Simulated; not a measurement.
# SrGeO3, PBE: a self-consistent calculation at fixed positions

Program: an electronic-structure code (development build), plane waves with its own PAW datasets. The cell is strained, with displaced atoms. It was generated, and needn't be a real material.

## Input

Lengths are in Å, energies in eV and positions fractional. Keys for the starting density, mixing and convergence are left out.

```yaml
crystal:
  lattice:
    - [3.687703, -0.014071, -0.005794]
    - [-0.014071, 3.674988, -0.037906]
    - [-0.005794, -0.037906, 3.685155]
  atoms:
    - { symbol: Sr, position: [0.017976, 0.027622, 0.0598] }
    - { symbol: Ge, position: [0.51091, 0.486979, 0.507394] }
    - { symbol: O, position: [0.034758, 0.52591, 0.526437] }
    - { symbol: O, position: [0.47271, 0.986598, 0.47242] }
    - { symbol: O, position: [0.525807, 0.511228, 0.018651] }
kpoints:
  mp_grid: { grid: [5, 5, 5], shift: [0.5, 0.0, 0.0] }
magnetization:
  spin_polarized: false
scf:
  occupations: { method: fermi_dirac }
  lower_state_search: "off"
hamiltonian:
  pseudopotentials: { kind: paw }
  xc: pbe
basis:
  ecutwfc: 420
```

## Result

- Free energy: -9543.5859 eV per cell, -1908.7172 eV per atom (its zero depends on the PAW datasets)
- Energy extrapolated to zero smearing: -9543.5859 eV per cell
- Valence electrons: 42
- k-points at the start of the run: 63
- Spin: not polarised

Electrons near each atom are the smooth valence density's integral over a sphere (radii in Å: Sr 1.40, Ge 1.40, O 0.95). The spheres may overlap, only waves up to 11 Å⁻¹ are summed, and the values aren't ionic charges.

| Atom | Electrons |
|---|---|
| Sr 1 | 8.32 |
| Ge 2 | 15.16 |
| O 3 | 5.89 |
| O 4 | 5.89 |
| O 5 | 5.88 |

Long-wave Fourier components of the smooth valence density, as the integral over the cell of the density times exp(-iG·r), in electrons:

| h k l | d, Å | Re | Im |
|---|---|---|---|
| 1 0 0 | 3.688 | -9.66 | -1.09 |
| 0 0 1 | 3.685 | -9.94 | -2.29 |
| 0 1 0 | 3.674 | -9.66 | -0.28 |
| 0 1 -1 | 2.629 | 8.43 | 2.12 |
| 1 -1 0 | 2.613 | 8.40 | -1.60 |
| 1 0 -1 | 2.611 | 8.38 | 1.21 |
| 1 0 1 | 2.602 | 8.21 | 1.27 |
| 1 1 0 | 2.593 | 8.61 | -1.40 |
| 0 1 1 | 2.575 | 7.83 | -3.25 |
| 1 -1 1 | 2.144 | 4.86 | 0.11 |
| 1 1 -1 | 2.138 | 4.98 | -1.07 |
| 1 -1 -1 | 2.119 | 4.72 | 2.09 |
| 1 1 1 | 2.104 | 3.35 | -2.82 |
| 2 0 0 | 1.844 | 16.2 | -2.46 |

This state isn't known to be the ground state.
